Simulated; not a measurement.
# Ta2Ni4, PBE: a self-consistent calculation at fixed positions

Program: an electronic-structure code (development build), plane waves with its own PAW datasets. The cell is a known structure type with other elements put in, then strained and with its atoms displaced. It was generated, and needn't be a real material.

## Input

Lengths are in Å, energies in eV and positions fractional. Keys for the starting density, mixing and convergence are left out.

```yaml
crystal:
  lattice:
    - [0.043784, 3.314836, 3.377224]
    - [3.296995, 0.034421, 3.386586]
    - [3.335307, 3.362511, -0.00389]
  atoms:
    - { symbol: Ta, position: [0.007004, 0.998205, 0.009728] }
    - { symbol: Ta, position: [0.247482, 0.237406, 0.260876] }
    - { symbol: Ni, position: [0.648493, 0.604675, 0.613432] }
    - { symbol: Ni, position: [0.128866, 0.619592, 0.638138] }
    - { symbol: Ni, position: [0.647418, 0.621729, 0.125049] }
    - { symbol: Ni, position: [0.631551, 0.104307, 0.64517] }
kpoints:
  mp_grid: { grid: [5, 5, 5], shift: [0.0, 0.0, 0.0] }
magnetization:
  spin_polarized: false
scf:
  occupations: { method: fermi_dirac }
  lower_state_search: "off"
hamiltonian:
  pseudopotentials: { kind: paw }
  xc: pbe
basis:
  ecutwfc: 420
```

## Result

- Free energy: -43224.6360 eV per cell, -7204.1060 eV per atom (its zero depends on the PAW datasets)
- Energy extrapolated to zero smearing: -43224.5140 eV per cell
- Valence electrons: 98
- k-points at the start of the run: 63
- Spin: not polarised

Electrons near each atom are the smooth valence density's integral over a sphere (radii in Å: Ta 1.40, Ni 1.38). The spheres may overlap, only waves up to 11 Å⁻¹ are summed, and the values aren't ionic charges.

| Atom | Electrons |
|---|---|
| Ta 1 | 11.30 |
| Ta 2 | 11.32 |
| Ni 3 | 18.22 |
| Ni 4 | 18.24 |
| Ni 5 | 18.25 |
| Ni 6 | 18.24 |

Long-wave Fourier components of the smooth valence density, as the integral over the cell of the density times exp(-iG·r), in electrons:

| h k l | d, Å | Re | Im |
|---|---|---|---|
| 0 0 1 | 3.883 | -11.9 | 13.7 |
| 1 1 1 | 3.877 | -16.1 | -10.6 |
| 0 1 0 | 3.823 | -12.8 | 12.4 |
| 1 0 0 | 3.808 | -9.30 | 15.5 |
| 1 1 0 | 3.384 | -3.41 | -0.92 |
| 1 0 1 | 3.321 | 0.05 | -0.38 |
| 0 1 1 | 3.293 | 1.80 | -0.15 |
| 0 1 -1 | 2.375 | 9.60 | -0.21 |
| 1 1 2 | 2.368 | 9.12 | -4.75 |
| 2 1 1 | 2.365 | 8.91 | -2.15 |
| 1 2 1 | 2.362 | 9.40 | -4.76 |
| 1 0 -1 | 2.358 | 9.04 | -0.13 |
| 1 -1 0 | 2.310 | 8.51 | -2.91 |
| 1 1 -1 | 2.038 | 21.0 | -16.1 |

This state isn't known to be the ground state. Spin polarisation was switched off, and a magnetic state may lie much lower.
